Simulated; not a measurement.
# PbSbS4Li2, a composed functional: a self-consistent calculation at fixed positions

Program: an electronic-structure code (development build), plane waves with its own PAW datasets. The cell is a known structure type with other elements put in, at an estimated volume. It was generated, and needn't be a real material.

## Input

Lengths are in Å, energies in eV and positions fractional. Keys for the starting density, mixing and convergence are left out.

```yaml
crystal:
  lattice:
    - [-3.30712, 3.30712, 3.934785]
    - [3.30712, -3.30712, 3.934785]
    - [3.30712, 3.30712, -3.934785]
  atoms:
    - { symbol: Pb, position: [0.0, 0.0, 0.0] }
    - { symbol: Sb, position: [0.5, 0.5, 0.0] }
    - { symbol: S, position: [0.4654, 0.4654, 0.606] }
    - { symbol: S, position: [0.5346, 0.1406, 0.0] }
    - { symbol: S, position: [0.8594, 0.8594, 0.394] }
    - { symbol: S, position: [0.1406, 0.5346, 0.0] }
    - { symbol: Li, position: [0.75, 0.25, 0.5] }
    - { symbol: Li, position: [0.25, 0.75, 0.5] }
kpoints:
  mp_grid: { grid: [2, 2, 3], shift: [0, 0, 0] }
magnetization:
  spin_polarized: false
scf:
  occupations: { method: fermi_dirac, width: 0.0298 }
hamiltonian:
  pseudopotentials: { kind: paw }
  xc:
    exchange: pbe
    correlation: pbe
    exx: { coeff: 0.461, omega: 0.317 }
basis:
  ecutwfc: 420
```

## Result

The hybrid ran on the mesh above. Its free energy and density were then corrected to a 4×4×4 mesh, by adding the change that a PBE run showed between the two meshes.

- Free energy: -22431.0449 eV per cell, -2803.8806 eV per atom (its zero depends on the PAW datasets)
- Valence electrons: 59
- k-points at the start of the run: 6
- Spin: not polarised

Electrons near each atom are the smooth valence density's integral over a sphere (radii in Å: Pb 1.40, Sb 1.40, S 1.32, Li 1.40). The spheres may overlap, only waves up to 11 Å⁻¹ are summed, and the values aren't ionic charges.

| Atom | Electrons |
|---|---|
| Pb 1 | 11.81 |
| Sb 2 | 13.64 |
| S 3 | 5.48 |
| S 4 | 5.48 |
| S 5 | 5.48 |
| S 6 | 5.48 |
| Li 7 | 2.75 |
| Li 8 | 2.75 |

Long-wave Fourier components of the smooth valence density, as its integral over the cell times exp(-iG·r), in electrons:

| h k l | d, Å | Re | Im |
|---|---|---|---|
| 1 0 -1 | 5.063 | -4.20 | 0.00 |
| 0 1 0 | 5.063 | -4.20 | 0.00 |
| 0 1 -1 | 5.063 | -4.20 | 0.00 |
| 1 0 0 | 5.063 | -4.20 | 0.00 |
| 0 0 1 | 4.677 | 19.2 | 0.00 |
| 1 -1 0 | 4.677 | 19.2 | 0.00 |
| 1 1 -1 | 3.935 | 8.82 | 0.00 |
| 1 -1 -1 | 3.307 | 11.7 | 0.00 |
| 1 -1 1 | 3.307 | 11.7 | 0.00 |
| 0 2 -1 | 3.011 | 19.5 | -8.61 |
| 1 1 0 | 3.011 | 19.5 | 8.61 |
| 1 1 -2 | 3.011 | 19.5 | 8.61 |
| 2 0 -1 | 3.011 | 19.5 | -8.61 |
| 0 1 1 | 2.769 | -0.11 | -4.70 |

This state isn't known to be the ground state.
